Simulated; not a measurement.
# Cl4Se4O8, r2SCAN: a self-consistent calculation at fixed positions

Program: an electronic-structure code (development build), plane waves with its own PAW datasets. The cell is a known structure type with other elements put in, at an estimated volume. It was generated, and needn't be a real material.

## Input

Lengths are in Å, energies in eV and positions fractional. Keys for the starting density, mixing and convergence are left out.

```yaml
crystal:
  lattice:
    - [5.349814, 0.0, 0.0]
    - [0.0, 5.571002, 0.0]
    - [0.0, 0.0, 7.559733]
  atoms:
    - { symbol: Cl, position: [0.20529, 0.6001, 0.16435] }
    - { symbol: Cl, position: [0.29471, 0.3999, 0.66435] }
    - { symbol: Cl, position: [0.70529, 0.8999, 0.83565] }
    - { symbol: Cl, position: [0.79471, 0.1001, 0.33565] }
    - { symbol: Se, position: [0.3659, 0.3221, 0.0846] }
    - { symbol: Se, position: [0.1341, 0.6779, 0.5846] }
    - { symbol: Se, position: [0.8659, 0.1779, 0.9154] }
    - { symbol: Se, position: [0.6341, 0.8221, 0.4154] }
    - { symbol: O, position: [0.9369, 0.4463, 0.2431] }
    - { symbol: O, position: [0.5631, 0.5537, 0.7431] }
    - { symbol: O, position: [0.4369, 0.0537, 0.7569] }
    - { symbol: O, position: [0.0631, 0.9463, 0.2569] }
    - { symbol: O, position: [0.1046, 0.6642, 0.9502] }
    - { symbol: O, position: [0.3954, 0.3358, 0.4502] }
    - { symbol: O, position: [0.6046, 0.8358, 0.0498] }
    - { symbol: O, position: [0.8954, 0.1642, 0.5498] }
kpoints:
  mp_grid: { grid: [4, 3, 3], shift: [0.0, 0.0, 0.0] }
magnetization:
  spin_polarized: false
scf:
  occupations: { method: cold, width: 0.2117 }
  lower_state_search: "off"
hamiltonian:
  pseudopotentials: { kind: paw }
  xc: r2scan
basis:
  ecutwfc: 500
```

## Result

- Free energy: -30752.2007 eV per cell, -1922.0125 eV per atom (its zero depends on the PAW datasets)
- Energy extrapolated to zero smearing: -30752.2025 eV per cell
- Valence electrons: 140
- k-points at the start of the run: 12
- Spin: not polarised

Electrons near each atom are the smooth valence density's integral over a sphere (radii in Å: Cl 1.28, Se 1.40, O 0.95). The spheres may overlap, only waves up to 11 Å⁻¹ are summed, and the values aren't ionic charges.

| Atom | Electrons |
|---|---|
| Cl 1 | 7.01 |
| Cl 2 | 7.01 |
| Cl 3 | 7.01 |
| Cl 4 | 7.01 |
| Se 5 | 15.36 |
| Se 6 | 15.36 |
| Se 7 | 15.36 |
| Se 8 | 15.36 |
| O 9 | 5.53 |
| O 10 | 5.53 |
| O 11 | 5.53 |
| O 12 | 5.53 |
| O 13 | 5.53 |
| O 14 | 5.53 |
| O 15 | 5.53 |
| O 16 | 5.53 |

Long-wave Fourier components of the smooth valence density, as its integral over the cell times exp(-iG·r), in electrons:

| h k l | d, Å | Re | Im |
|---|---|---|---|
| 0 1 1 | 4.485 | 0.00 | -17.8 |
| 0 1 -1 | 4.485 | 0.00 | -17.8 |
| 1 0 1 | 4.367 | 0.00 | -1.09 |
| 1 0 -1 | 4.367 | 0.00 | 1.09 |
| 1 1 0 | 3.859 | 0.00 | 28.2 |
| 1 -1 0 | 3.859 | 0.00 | 28.2 |
| 0 0 2 | 3.780 | 12.2 | 0.00 |
| 1 1 1 | 3.437 | 2.10 | 9.32 |
| 1 1 -1 | 3.437 | 2.10 | -9.32 |
| 1 -1 1 | 3.437 | 2.10 | -9.32 |
| 1 -1 -1 | 3.437 | 2.10 | 9.32 |
| 0 1 2 | 3.128 | 0.00 | 22.6 |
| 0 1 -2 | 3.128 | 0.00 | -22.6 |
| 1 0 2 | 3.087 | -32.6 | 0.00 |

This state isn't known to be the ground state.
